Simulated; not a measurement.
# Al2P2, a composed functional: a self-consistent calculation at fixed positions

Program: an electronic-structure code (development build), plane waves with its own PAW datasets. The cell is strained, with displaced atoms. It was generated, and needn't be a real material.

## Input

Lengths are in Å, energies in eV and positions fractional. Keys for the starting density, mixing and convergence are left out.

```yaml
crystal:
  lattice:
    - [-2.683765, 5.200399, 2.574344]
    - [2.765632, -0.007334, 2.670878]
    - [2.655171, 2.534339, 0.103128]
  atoms:
    - { symbol: Al, position: [0.014471, 0.973158, 0.997551] }
    - { symbol: Al, position: [0.510722, 0.574588, 0.972397] }
    - { symbol: P, position: [0.115225, 0.467927, 0.193952] }
    - { symbol: P, position: [0.616079, 0.836596, 0.275384] }
kpoints:
  mp_grid: { grid: [3, 6, 6], shift: [0.5, 0.5, 0.0] }
magnetization:
  spin_polarized: false
scf:
  occupations: { method: fermi_dirac }
  lower_state_search: "off"
hamiltonian:
  pseudopotentials: { kind: paw }
  xc: { exchange: r2scan, correlation: pbesol }
basis:
  ecutwfc: 500
```

## Result

- Free energy: -2608.6078 eV per cell, -652.1519 eV per atom (its zero depends on the PAW datasets)
- Energy extrapolated to zero smearing: -2608.6078 eV per cell
- Valence electrons: 16
- k-points at the start of the run: 54
- Spin: not polarised

Electrons near each atom are the smooth valence density's integral over a sphere (radii in Å: Al 1.40, P 1.39). The spheres may overlap, only waves up to 11 Å⁻¹ are summed, and the values aren't ionic charges.

| Atom | Electrons |
|---|---|
| Al 1 | 2.80 |
| Al 2 | 2.76 |
| P 3 | 5.13 |
| P 4 | 5.11 |

Long-wave Fourier components of the smooth valence density, as its integral over the cell times exp(-iG·r), in electrons:

| h k l | d, Å | Re | Im |
|---|---|---|---|
| 1 0 0 | 6.023 | 0.01 | -0.03 |
| 0 1 1 | 3.249 | 0.61 | 0.80 |
| 0 1 0 | 3.169 | -1.03 | 1.85 |
| 1 -1 0 | 3.081 | 0.11 | 3.73 |
| 1 1 1 | 3.072 | 1.14 | 3.95 |
| 1 0 1 | 3.056 | 0.85 | -0.72 |
| 2 0 0 | 3.011 | 1.47 | -4.03 |
| 0 0 1 | 2.916 | 1.18 | -3.41 |
| 1 -1 -1 | 2.686 | -2.31 | -0.45 |
| 1 1 0 | 2.591 | -1.92 | 0.17 |
| 2 0 1 | 2.568 | -1.95 | -0.50 |
| 2 -1 0 | 2.452 | -0.92 | 0.32 |
| 2 1 1 | 2.409 | 0.32 | -0.15 |
| 1 0 -1 | 2.336 | 0.36 | -0.32 |

This state isn't known to be the ground state.
